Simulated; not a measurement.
# K3Se2O8H, a composed functional: a self-consistent calculation at fixed positions

Program: an electronic-structure code (development build), plane waves with its own PAW datasets. The cell is a known structure type with other elements put in, at an estimated volume. It was generated, and needn't be a real material.

## Input

Lengths are in Å, energies in eV and positions fractional. Keys for the starting density, mixing and convergence are left out.

```yaml
crystal:
  lattice:
    - [5.186581, 3.038883, 0.0]
    - [5.186581, -3.038883, 0.0]
    - [3.060812, 0.0, -7.431609]
  atoms:
    - { symbol: K, position: [0.0, 0.0, 0.0] }
    - { symbol: K, position: [0.19775, 0.19775, 0.39309] }
    - { symbol: K, position: [0.80225, 0.80225, 0.60691] }
    - { symbol: Se, position: [0.42695, 0.42695, 0.76459] }
    - { symbol: Se, position: [0.57305, 0.57305, 0.23541] }
    - { symbol: O, position: [0.6984, 0.27338, 0.30997] }
    - { symbol: O, position: [0.72662, 0.3016, 0.69003] }
    - { symbol: O, position: [0.3016, 0.72662, 0.69003] }
    - { symbol: O, position: [0.27338, 0.6984, 0.30997] }
    - { symbol: O, position: [0.39012, 0.39012, 0.97966] }
    - { symbol: O, position: [0.60988, 0.60988, 0.02034] }
    - { symbol: O, position: [0.28684, 0.28684, 0.73664] }
    - { symbol: O, position: [0.71316, 0.71316, 0.26336] }
    - { symbol: H, position: [0.5, 0.5, 0.0] }
kpoints:
  mp_grid: { grid: [4, 4, 3], shift: [0.0, 0.0, 0.5] }
magnetization:
  spin_polarized: false
scf:
  occupations: { method: fermi_dirac }
  lower_state_search: "off"
hamiltonian:
  pseudopotentials: { kind: paw }
  xc: { exchange: r2scan, correlation: pbe }
basis:
  ecutwfc: 500
```

## Result

- Free energy: -20145.2760 eV per cell, -1438.9483 eV per atom (its zero depends on the PAW datasets)
- Energy extrapolated to zero smearing: -20145.2760 eV per cell
- Valence electrons: 108
- k-points at the start of the run: 17
- Spin: not polarised

Electrons near each atom are the smooth valence density's integral over a sphere (radii in Å: K 1.40, Se 1.40, O 0.95, H 0.66). The spheres may overlap, only waves up to 11 Å⁻¹ are summed, and the values aren't ionic charges.

| Atom | Electrons |
|---|---|
| K 1 | 7.80 |
| K 2 | 7.79 |
| K 3 | 7.79 |
| Se 4 | 19.63 |
| Se 5 | 19.63 |
| O 6 | 5.96 |
| O 7 | 5.96 |
| O 8 | 5.96 |
| O 9 | 5.96 |
| O 10 | 5.98 |
| O 11 | 5.98 |
| O 12 | 5.96 |
| O 13 | 5.96 |
| H 14 | 0.83 |

Long-wave Fourier components of the smooth valence density, as the integral over the cell of the density times exp(-iG·r), in electrons:

| h k l | d, Å | Re | Im |
|---|---|---|---|
| 0 0 1 | 7.432 | 0.98 | 0.00 |
| 0 1 0 | 5.134 | -29.3 | 0.00 |
| 1 0 0 | 5.134 | -29.3 | 0.00 |
| 1 1 1 | 4.987 | -16.2 | 0.00 |
| 1 1 0 | 4.796 | 26.4 | 0.00 |
| 0 1 1 | 4.695 | 8.88 | 0.00 |
| 1 0 1 | 4.695 | 8.88 | 0.00 |
| 0 1 -1 | 3.871 | -19.3 | 0.00 |
| 1 0 -1 | 3.871 | -19.3 | 0.00 |
| 0 0 2 | 3.716 | -29.0 | 0.00 |
| 1 1 2 | 3.697 | -13.8 | 0.00 |
| 1 1 -1 | 3.472 | 34.5 | 0.00 |
| 0 1 2 | 3.352 | 36.0 | 0.00 |
| 1 0 2 | 3.352 | 36.0 | 0.00 |

This state isn't known to be the ground state.
